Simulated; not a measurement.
# RuLu, a composed functional: a self-consistent calculation at fixed positions

Program: an electronic-structure code (development build), plane waves with its own PAW datasets. The cell is strained, with displaced atoms. It was generated, and needn't be a real material.

## Input

Lengths are in Å, energies in eV and positions fractional. Keys for the starting density, mixing and convergence are left out.

```yaml
crystal:
  lattice:
    - [3.287739, 0.006459, -0.003132]
    - [0.006459, 3.293127, 0.016563]
    - [-0.003132, 0.016563, 3.2859]
  atoms:
    - { symbol: Ru, position: [0.495261, 0.506144, 0.512073] }
    - { symbol: Lu, position: [0.017443, 0.065098, 0.074617] }
kpoints:
  mp_grid: { grid: [6, 6, 6], shift: [0.5, 0.5, 0.5] }
magnetization:
  spin_polarized: false
scf:
  occupations: { method: fermi_dirac }
  lower_state_search: "off"
hamiltonian:
  pseudopotentials: { kind: paw }
  xc: { exchange: { rpbe: 0.35, slater: 0.65 }, correlation: lda }
basis:
  ecutwfc: 420
```

## Result

- Free energy: -20430.6440 eV per cell, -10215.3220 eV per atom (its zero depends on the PAW datasets)
- Energy extrapolated to zero smearing: -20430.6008 eV per cell
- Valence electrons: 41
- k-points at the start of the run: 108
- Spin: not polarised

Electrons near each atom are the smooth valence density's integral over a sphere (radii in Å: Ru 1.40, Lu 1.40). The spheres may overlap, only waves up to 11 Å⁻¹ are summed, and the values aren't ionic charges.

| Atom | Electrons |
|---|---|
| Ru 1 | 15.29 |
| Lu 2 | 23.29 |

Long-wave Fourier components of the smooth valence density, as the integral over the cell of the density times exp(-iG·r), in electrons:

| h k l | d, Å | Re | Im |
|---|---|---|---|
| 0 1 0 | 3.293 | 6.14 | -6.85 |
| 1 0 0 | 3.288 | 7.53 | -2.31 |
| 0 0 1 | 3.286 | 5.70 | -7.43 |
| 0 1 1 | 2.338 | 16.5 | -11.9 |
| 1 1 0 | 2.331 | 19.8 | -7.20 |
| 1 0 -1 | 2.326 | 20.7 | 5.83 |
| 1 -1 0 | 2.322 | 21.0 | 4.73 |
| 1 0 1 | 2.322 | 19.3 | -8.18 |
| 0 1 -1 | 2.314 | 21.6 | 1.13 |
| 1 1 1 | 1.907 | 1.31 | -9.50 |
| 1 -1 -1 | 1.904 | 3.34 | 7.50 |
| 1 1 -1 | 1.896 | 6.60 | -0.94 |
| 1 -1 1 | 1.889 | 6.42 | -1.95 |
| 0 2 0 | 1.647 | 10.6 | -7.49 |

This state isn't known to be the ground state.
